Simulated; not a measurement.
# O7P2Cl2Sn4, r2SCAN: a self-consistent calculation at fixed positions

Program: an electronic-structure code (development build), plane waves with its own PAW datasets. The cell is a crystal's, with a point defect. It was generated, and needn't be a real material.

## Input

Lengths are in Å, energies in eV and positions fractional. Keys for the starting density, mixing and convergence are left out.

```yaml
crystal:
  lattice:
    - [-13.488822, 0.040217, 0.052921]
    - [-0.018554, -0.00935, 4.698246]
    - [-0.022176, 4.251422, 2.340569]
  atoms:
    - { symbol: O, position: [0.836001, 0.250157, 0.599229] }
    - { symbol: O, position: [0.164775, 0.913284, 0.401595] }
    - { symbol: O, position: [0.67475, 0.302494, 0.610155] }
    - { symbol: O, position: [0.34468, 0.872829, 0.40651] }
    - { symbol: O, position: [0.755311, 0.950923, 0.08044] }
    - { symbol: O, position: [0.242293, 0.022775, 0.985529] }
    - { symbol: P, position: [0.750184, 0.051957, 0.725261] }
    - { symbol: P, position: [0.257748, 0.745687, 0.252654] }
    - { symbol: Cl, position: [0.002037, 0.525625, 0.018397] }
    - { symbol: Cl, position: [0.510089, 0.487348, 6.1e-05] }
    - { symbol: O, position: [0.261302, 0.378217, 0.345157] }
    - { symbol: Sn, position: [0.883032, 0.825887, 0.332049] }
    - { symbol: Sn, position: [0.10867, 0.198912, 0.61707] }
    - { symbol: Sn, position: [0.623868, 0.790075, 0.422183] }
    - { symbol: Sn, position: [0.383989, 0.181209, 0.62864] }
kpoints:
  mp_grid: { grid: [2, 5, 4], shift: [0.0, 0.5, 0.0] }
magnetization:
  spin_polarized: false
scf:
  occupations: { method: fermi_dirac, width: 0.0275 }
  lower_state_search: "off"
hamiltonian:
  pseudopotentials: { kind: paw }
  xc: r2scan
total_charge: 1
basis:
  ecutwfc: 500
```

## Result

- Free energy: -31824.7668 eV per cell, -2121.6511 eV per atom (its zero depends on the PAW datasets)
- Energy extrapolated to zero smearing: -31824.7584 eV per cell
- Valence electrons: 121
- k-points at the start of the run: 22
- Spin: not polarised

Electrons near each atom are the smooth valence density's integral over a sphere (radii in Å: O 0.95, P 1.39, Cl 1.28, Sn 1.40). The spheres may overlap, only waves up to 11 Å⁻¹ are summed, and the values aren't ionic charges.

| Atom | Electrons |
|---|---|
| O 1 | 6.00 |
| O 2 | 5.67 |
| O 3 | 6.04 |
| O 4 | 5.77 |
| O 5 | 5.96 |
| O 6 | 6.13 |
| P 7 | 9.47 |
| P 8 | 9.29 |
| Cl 9 | 6.14 |
| Cl 10 | 6.12 |
| O 11 | 5.90 |
| Sn 12 | 11.99 |
| Sn 13 | 11.92 |
| Sn 14 | 11.96 |
| Sn 15 | 12.01 |

Long-wave Fourier components of the smooth valence density, as its integral over the cell times exp(-iG·r), in electrons:

| h k l | d, Å | Re | Im |
|---|---|---|---|
| 1 0 0 | 13.488 | 0.71 | -4.16 |
| 2 0 0 | 6.744 | -18.0 | 0.85 |
| 3 0 0 | 4.496 | 2.43 | 1.99 |
| 0 0 1 | 4.256 | -29.3 | -5.75 |
| 0 1 0 | 4.120 | 20.0 | -4.35 |
| 0 1 1 | 4.106 | 22.6 | 4.45 |
| 1 0 1 | 4.066 | 3.49 | -1.48 |
| 1 0 -1 | 4.052 | 1.38 | 5.18 |
| 1 1 0 | 3.945 | -9.94 | -3.26 |
| 1 1 1 | 3.939 | 14.8 | 11.2 |
| 1 -1 0 | 3.936 | 15.0 | -1.85 |
| 1 -1 -1 | 3.917 | -10.4 | 4.27 |
| 2 0 1 | 3.609 | 11.6 | 7.61 |
| 2 0 -1 | 3.590 | 3.39 | -3.67 |

This state isn't known to be the ground state.
